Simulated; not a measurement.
# Ba4Cd4As6, RPBE: a self-consistent calculation at fixed positions

Program: an electronic-structure code (development build), plane waves with its own PAW datasets. The cell is strained, with displaced atoms. It was generated, and needn't be a real material.

## Input

Lengths are in Å, energies in eV and positions fractional. Keys for the starting density, mixing and convergence are left out.

```yaml
crystal:
  lattice:
    - [0.093728, 4.413787, -0.041757]
    - [8.345132, -2.029756, 0.194849]
    - [-1.13612, 2.280054, -10.181263]
  atoms:
    - { symbol: Ba, position: [0.264349, 0.857249, 0.32934] }
    - { symbol: Ba, position: [0.721449, 0.138625, 0.665816] }
    - { symbol: Ba, position: [0.404342, 0.748314, 0.960054] }
    - { symbol: Ba, position: [0.635565, 0.257543, 0.045563] }
    - { symbol: Cd, position: [0.055049, 0.760433, 0.681475] }
    - { symbol: Cd, position: [0.950619, 0.24704, 0.31637] }
    - { symbol: Cd, position: [0.40283, 0.469258, 0.640746] }
    - { symbol: Cd, position: [0.588427, 0.525387, 0.348262] }
    - { symbol: As, position: [0.071167, 0.037393, 0.894278] }
    - { symbol: As, position: [0.92854, 0.971506, 0.124192] }
    - { symbol: As, position: [0.16939, 0.506565, 0.205222] }
    - { symbol: As, position: [0.841265, 0.49914, 0.798207] }
    - { symbol: As, position: [0.413101, 0.234311, 0.462951] }
    - { symbol: As, position: [0.600256, 0.783503, 0.547367] }
kpoints:
  mp_grid: { grid: [4, 2, 2], shift: [0.5, 0.5, 0.5] }
magnetization:
  spin_polarized: false
scf:
  occupations: { method: fermi_dirac }
  lower_state_search: "off"
hamiltonian:
  pseudopotentials: { kind: paw }
  xc: rpbe
basis:
  ecutwfc: 420
```

## Result

- Free energy: -86068.5232 eV per cell, -6147.7517 eV per atom (its zero depends on the PAW datasets)
- Energy extrapolated to zero smearing: -86068.5213 eV per cell
- Valence electrons: 210
- k-points at the start of the run: 8
- Spin: not polarised

Electrons near each atom are the smooth valence density's integral over a sphere (radii in Å: Ba 1.40, Cd 1.40, As 1.40). The spheres may overlap, only waves up to 11 Å⁻¹ are summed, and the values aren't ionic charges.

| Atom | Electrons |
|---|---|
| Ba 1 | 7.45 |
| Ba 2 | 7.45 |
| Ba 3 | 7.42 |
| Ba 4 | 7.44 |
| Cd 5 | 18.86 |
| Cd 6 | 18.86 |
| Cd 7 | 18.85 |
| Cd 8 | 18.83 |
| As 9 | 14.13 |
| As 10 | 14.14 |
| As 11 | 14.22 |
| As 12 | 14.15 |
| As 13 | 14.26 |
| As 14 | 14.20 |

Long-wave Fourier components of the smooth valence density, as its integral over the cell times exp(-iG·r), in electrons:

| h k l | d, Å | Re | Im |
|---|---|---|---|
| 0 0 1 | 10.132 | -28.5 | -1.77 |
| 0 1 0 | 8.309 | -21.5 | -1.03 |
| 0 1 -1 | 6.905 | 48.8 | -0.76 |
| 0 1 1 | 6.033 | -0.57 | 1.33 |
| 0 0 2 | 5.066 | -23.3 | -2.86 |
| 0 1 -2 | 4.615 | 7.85 | 0.02 |
| 1 0 0 | 4.230 | 8.01 | 0.16 |
| 1 0 1 | 4.202 | 35.1 | 0.44 |
| 1 -1 1 | 4.173 | 16.2 | -0.52 |
| 0 2 0 | 4.155 | 8.52 | 3.34 |
| 0 1 2 | 4.084 | 52.5 | -3.90 |
| 1 -1 0 | 4.084 | 24.6 | 1.71 |
| 0 2 -1 | 4.043 | 29.5 | -2.79 |
| 0 2 1 | 3.672 | 30.5 | -6.76 |

This state isn't known to be the ground state.
